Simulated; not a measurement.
# I2O2Cl2, r2SCAN: a self-consistent calculation at fixed positions

Program: an electronic-structure code (development build), plane waves with its own PAW datasets. The cell is strained, with displaced atoms. It was generated, and needn't be a real material.

## Input

Lengths are in Å, energies in eV and positions fractional. Keys for the starting density, mixing and convergence are left out.

```yaml
crystal:
  lattice:
    - [4.081342, -0.000675, 0.000319]
    - [-0.000585, 3.534417, -0.001821]
    - [0.000634, -0.004177, 8.104868]
  atoms:
    - { symbol: I, position: [0.041779, 0.451118, 0.105889] }
    - { symbol: I, position: [0.493633, 0.000689, 0.900064] }
    - { symbol: O, position: [0.989688, 0.992932, 0.966835] }
    - { symbol: O, position: [0.493932, 0.574516, 0.037183] }
    - { symbol: Cl, position: [0.032339, 0.017439, 0.349306] }
    - { symbol: Cl, position: [0.505742, 0.51647, 0.663229] }
kpoints:
  mp_grid: { grid: [5, 5, 3], shift: [0.5, 0.5, 0.5] }
magnetization:
  spin_polarized: false
scf:
  occupations: { method: fermi_dirac }
  lower_state_search: "off"
hamiltonian:
  pseudopotentials: { kind: paw }
  xc: r2scan
basis:
  ecutwfc: 500
```

## Result

- Free energy: -18347.9287 eV per cell, -3057.9881 eV per atom (its zero depends on the PAW datasets)
- Energy extrapolated to zero smearing: -18347.8860 eV per cell
- Valence electrons: 60
- k-points at the start of the run: 38
- Spin: not polarised

Electrons near each atom are the smooth valence density's integral over a sphere (radii in Å: I 1.40, O 0.95, Cl 1.28). The spheres may overlap, only waves up to 11 Å⁻¹ are summed, and the values aren't ionic charges.

| Atom | Electrons |
|---|---|
| I 1 | 15.45 |
| I 2 | 15.56 |
| O 3 | 5.84 |
| O 4 | 5.92 |
| Cl 5 | 6.20 |
| Cl 6 | 6.22 |

Long-wave Fourier components of the smooth valence density, as its integral over the cell times exp(-iG·r), in electrons:

| h k l | d, Å | Re | Im |
|---|---|---|---|
| 0 0 1 | 8.105 | 28.7 | -0.33 |
| 1 0 0 | 4.081 | -0.54 | -4.35 |
| 0 0 2 | 4.052 | 12.1 | -0.20 |
| 1 0 1 | 3.646 | -3.33 | -20.8 |
| 1 0 -1 | 3.645 | 1.75 | 16.5 |
| 0 1 0 | 3.534 | 1.00 | -1.15 |
| 0 1 -1 | 3.241 | 3.04 | -8.25 |
| 0 1 1 | 3.239 | -1.32 | 7.54 |
| 1 0 2 | 2.876 | -1.70 | -8.96 |
| 1 0 -2 | 2.875 | 1.32 | 8.16 |
| 0 0 3 | 2.702 | 5.85 | -0.59 |
| 1 -1 0 | 2.672 | -3.23 | 6.34 |
| 1 1 0 | 2.671 | -4.79 | -3.25 |
| 0 1 -2 | 2.665 | 2.84 | -24.4 |

This state isn't known to be the ground state.
